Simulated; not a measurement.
# Sm6Se8, r2SCAN: a self-consistent calculation at fixed positions

Program: an electronic-structure code (development build), plane waves with its own PAW datasets. The cell is a known structure type with other elements put in, at an estimated volume. It was generated, and needn't be a real material.

## Input

Lengths are in Å, energies in eV and positions fractional. Keys for the starting density, mixing and convergence are left out.

```yaml
crystal:
  lattice:
    - [-4.458496, 4.458496, 4.458496]
    - [4.458496, -4.458496, 4.458496]
    - [4.458496, 4.458496, -4.458496]
  atoms:
    - { symbol: Sm, position: [0.25, 0.625, 0.375] }
    - { symbol: Sm, position: [0.375, 0.25, 0.625] }
    - { symbol: Sm, position: [0.75, 0.875, 0.125] }
    - { symbol: Sm, position: [0.125, 0.75, 0.875] }
    - { symbol: Sm, position: [0.625, 0.375, 0.25] }
    - { symbol: Sm, position: [0.875, 0.125, 0.75] }
    - { symbol: Se, position: [0.144, 0.144, 0.144] }
    - { symbol: Se, position: [0.856, 0.5, 0.0] }
    - { symbol: Se, position: [0.5, 0.0, 0.356] }
    - { symbol: Se, position: [0.0, 0.856, 0.5] }
    - { symbol: Se, position: [0.356, 0.5, 0.0] }
    - { symbol: Se, position: [0.644, 0.644, 0.644] }
    - { symbol: Se, position: [0.0, 0.356, 0.5] }
    - { symbol: Se, position: [0.5, 0.0, 0.856] }
kpoints:
  mp_grid: { grid: [3, 3, 3], shift: [0.5, 0.5, 0.5] }
magnetization:
  spin_polarized: false
scf:
  occupations: { method: fermi_dirac }
  lower_state_search: standard
hamiltonian:
  pseudopotentials: { kind: paw }
  xc: r2scan
basis:
  ecutwfc: 500
```

## Result

- Free energy: -93375.1903 eV per cell, -6669.6565 eV per atom (its zero depends on the PAW datasets)
- Energy extrapolated to zero smearing: -93374.5961 eV per cell
- Valence electrons: 224
- k-points at the start of the run: 14 (the crystal's symmetry wasn't imposed)
- Spin: not polarised

Electrons near each atom are the smooth valence density's integral over a sphere (radii in Å: Sm 1.40, Se 1.40). The spheres may overlap, only waves up to 11 Å⁻¹ are summed, and the values aren't ionic charges.

| Atom | Electrons |
|---|---|
| Sm 1 | 13.60 |
| Sm 2 | 13.60 |
| Sm 3 | 13.60 |
| Sm 4 | 13.60 |
| Sm 5 | 13.60 |
| Sm 6 | 13.60 |
| Se 7 | 15.17 |
| Se 8 | 15.17 |
| Se 9 | 15.17 |
| Se 10 | 15.16 |
| Se 11 | 15.17 |
| Se 12 | 15.17 |
| Se 13 | 15.16 |
| Se 14 | 15.17 |

Long-wave Fourier components of the smooth valence density, as the integral over the cell of the density times exp(-iG·r), in electrons:

| h k l | d, Å | Re | Im |
|---|---|---|---|
| 2 0 -1 | 3.640 | -9.91 | -4.88 |
| 2 -1 0 | 3.640 | 9.92 | 4.86 |
| 0 1 1 | 3.640 | -9.92 | 4.86 |
| 0 1 -2 | 3.640 | -9.92 | 4.86 |
| 0 2 -1 | 3.640 | 9.92 | 4.87 |
| 1 0 1 | 3.640 | -9.91 | 4.88 |
| 1 0 -2 | 3.640 | 9.91 | -4.88 |
| 1 1 0 | 3.640 | -9.92 | 4.86 |
| 1 1 -2 | 3.640 | 9.92 | -4.86 |
| 1 -2 0 | 3.640 | -9.92 | 4.87 |
| 1 -2 1 | 3.640 | 9.92 | -4.87 |
| 2 -1 -1 | 3.640 | 9.92 | 4.86 |
| 0 0 2 | 3.153 | 16.5 | 0.00 |
| 0 2 0 | 3.153 | 16.5 | 0.01 |

This state isn't known to be the ground state. Spin polarisation was switched off, and a magnetic state may lie much lower.
